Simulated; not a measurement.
# S8Cr5Tl, r2SCAN +U: a self-consistent calculation at fixed positions

Program: an electronic-structure code (development build), plane waves with its own PAW datasets. The cell is a known structure type with other elements put in, then strained and with its atoms displaced. It was generated, and needn't be a real material.

## Input

Lengths are in Å, energies in eV and positions fractional. Keys for the starting density, mixing and convergence are left out.

```yaml
crystal:
  lattice:
    - [-0.005334, 3.345073, -0.018715]
    - [8.702343, -1.686412, 0.03043]
    - [2.091849, 0.041667, -8.013331]
  atoms:
    - { symbol: S, position: [0.902234, 0.849981, 0.657093] }
    - { symbol: S, position: [0.070116, 0.159612, 0.327886] }
    - { symbol: Cr, position: [0.798825, 0.598276, 0.824696], spin: 3.0 }
    - { symbol: Cr, position: [0.196104, 0.404867, 0.166937], spin: -3.0 }
    - { symbol: S, position: [0.689138, 0.349719, 0.014602] }
    - { symbol: S, position: [0.377845, 0.662828, 0.989716] }
    - { symbol: Cr, position: [0.169238, 0.305499, 0.525357], spin: 3.0 }
    - { symbol: Cr, position: [0.827673, 0.674373, 0.494101], spin: -3.0 }
    - { symbol: S, position: [0.558977, 0.159953, 0.674734] }
    - { symbol: S, position: [0.411529, 0.833648, 0.323432] }
    - { symbol: S, position: [0.27937, 0.512205, 0.658229] }
    - { symbol: S, position: [0.711139, 0.48145, 0.344073] }
    - { symbol: Cr, position: [0.513621, 0.996974, 0.491609], spin: 3.0 }
    - { symbol: Tl, position: [0.024963, 0.996344, 0.998418] }
kpoints:
  mp_grid: { grid: [6, 2, 3], shift: [0.0, 0.5, 0.5] }
magnetization:
  spin_polarized: true
scf:
  occupations: { method: fermi_dirac }
hamiltonian:
  pseudopotentials: { kind: paw }
  xc: r2scan
  hubbard:
    sites: [{ species: Cr, l: d, u_eff: 1.7 }]
    projectors: all-electron-ortho-atomic
basis:
  ecutwfc: 500
```

## Result

- Free energy: -35625.5975 eV per cell, -2544.6855 eV per atom (its zero depends on the PAW datasets)
- Energy extrapolated to zero smearing: -35625.5968 eV per cell
- Valence electrons: 131
- k-points at the start of the run: 18
- Spin: collinear
- Total spin moment of the cell: about 3.0 μB

Electrons near each atom are the smooth valence density's integral over a sphere (radii in Å: S 1.32, Cr 1.40, Tl 1.40). The spheres may overlap, only waves up to 11 Å⁻¹ are summed, and the values aren't ionic charges. The spin moments are the program's own, from other spheres that don't overlap.

| Atom | Electrons | Spin moment, μB |
|---|---|---|
| S 1 | 5.70 | -0.02 |
| S 2 | 5.68 | -0.04 |
| Cr 3 | 13.78 | 2.54 |
| Cr 4 | 13.91 | -2.50 |
| S 5 | 5.62 | 0.02 |
| S 6 | 5.52 | -0.04 |
| Cr 7 | 13.72 | 2.59 |
| Cr 8 | 13.70 | -2.58 |
| S 9 | 5.60 | -0.07 |
| S 10 | 5.53 | 0.05 |
| S 11 | 5.68 | -0.01 |
| S 12 | 5.61 | 0.00 |
| Cr 13 | 13.78 | 2.58 |
| Tl 14 | 11.16 | 0.01 |

Long-wave Fourier components of the smooth valence density, as the integral over the cell of the density times exp(-iG·r), in electrons:

| h k l | d, Å | Re | Im |
|---|---|---|---|
| 0 1 0 | 8.423 | -12.2 | 0.03 |
| 0 0 1 | 8.018 | -20.3 | 0.92 |
| 0 1 1 | 6.706 | -18.1 | -0.52 |
| 0 1 -1 | 5.194 | 4.09 | 1.18 |
| 0 2 0 | 4.211 | 11.0 | -0.63 |
| 0 2 1 | 4.184 | 31.0 | 1.07 |
| 0 1 2 | 4.033 | 0.90 | 2.77 |
| 0 0 2 | 4.009 | 25.4 | -2.44 |
| 0 2 -1 | 3.395 | -5.55 | 3.05 |
| 0 2 2 | 3.353 | 17.4 | 2.42 |
| 0 1 -2 | 3.312 | 27.2 | -1.92 |
| 1 -1 0 | 3.285 | 14.0 | -0.16 |
| 1 0 0 | 3.277 | 8.34 | 0.51 |
| 1 0 1 | 3.099 | -6.09 | -1.46 |

This state isn't known to be the ground state.
